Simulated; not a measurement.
# Be3Te6, a composed functional: a self-consistent calculation at fixed positions

Program: an electronic-structure code (development build), plane waves with its own PAW datasets. The cell is a known structure type with other elements put in, then strained and with its atoms displaced. It was generated, and needn't be a real material.

## Input

Lengths are in Å, energies in eV and positions fractional. Keys for the starting density, mixing and convergence are left out.

```yaml
crystal:
  lattice:
    - [3.370372, 5.684611, -0.012851]
    - [-3.267469, 5.6252, 0.025684]
    - [-0.042309, 0.008135, 7.498774]
  atoms:
    - { symbol: Be, position: [0.485919, 0.490467, 0.000417] }
    - { symbol: Be, position: [0.45644, 0.019336, 0.339524] }
    - { symbol: Be, position: [0.026663, 0.448236, 0.678611] }
    - { symbol: Te, position: [0.202108, 0.248556, 0.507347] }
    - { symbol: Te, position: [0.840983, 0.35705, 0.841585] }
    - { symbol: Te, position: [0.588542, 0.201189, 0.149611] }
    - { symbol: Te, position: [0.757263, 0.832429, 0.479329] }
    - { symbol: Te, position: [0.24101, 0.539742, 0.84057] }
    - { symbol: Te, position: [0.455999, 0.784789, 0.182308] }
kpoints:
  mp_grid: { grid: [2, 2, 2], shift: [0, 0, 0] }
magnetization:
  spin_polarized: false
scf:
  occupations: { method: fermi_dirac }
hamiltonian:
  pseudopotentials: { kind: paw }
  xc:
    exchange: pbe
    correlation: pbe
    exx: { coeff: 0.2, omega: 0.216 }
basis:
  ecutwfc: 420
```

## Result

The hybrid ran on the mesh above. Its free energy and density were then corrected to a 3×3×3 mesh, by adding the change that a PBE run showed between the two meshes.

- Free energy: -42168.4301 eV per cell, -4685.3811 eV per atom (its zero depends on the PAW datasets)
- Valence electrons: 102
- k-points at the start of the run: 8
- Spin: not polarised

Electrons near each atom are the smooth valence density's integral over a sphere (radii in Å: Be 1.31, Te 1.40). The spheres may overlap, only waves up to 11 Å⁻¹ are summed, and the values aren't ionic charges.

| Atom | Electrons |
|---|---|
| Be 1 | 3.33 |
| Be 2 | 3.57 |
| Be 3 | 3.66 |
| Te 4 | 14.52 |
| Te 5 | 14.26 |
| Te 6 | 14.28 |
| Te 7 | 14.16 |
| Te 8 | 14.37 |
| Te 9 | 14.29 |

Long-wave Fourier components of the smooth valence density, as its integral over the cell times exp(-iG·r), in electrons:

| h k l | d, Å | Re | Im |
|---|---|---|---|
| 0 0 1 | 7.498 | 1.44 | -1.63 |
| 1 0 0 | 5.769 | -13.1 | 1.20 |
| 0 1 0 | 5.679 | -8.99 | -9.41 |
| 1 1 0 | 5.654 | -14.6 | 2.89 |
| 1 0 -1 | 4.592 | -18.2 | -26.5 |
| 1 0 1 | 4.553 | -6.50 | 28.9 |
| 0 1 1 | 4.551 | -5.62 | -28.5 |
| 1 1 1 | 4.520 | 29.0 | 2.71 |
| 1 1 -1 | 4.509 | 30.6 | -3.23 |
| 0 1 -1 | 4.503 | -23.9 | 21.0 |
| 0 0 2 | 3.749 | 1.82 | 3.31 |
| 1 -1 0 | 3.318 | -7.48 | 18.7 |
| 2 1 0 | 3.303 | -3.08 | -1.16 |
| 1 2 0 | 3.252 | -6.65 | -1.68 |

This state isn't known to be the ground state.
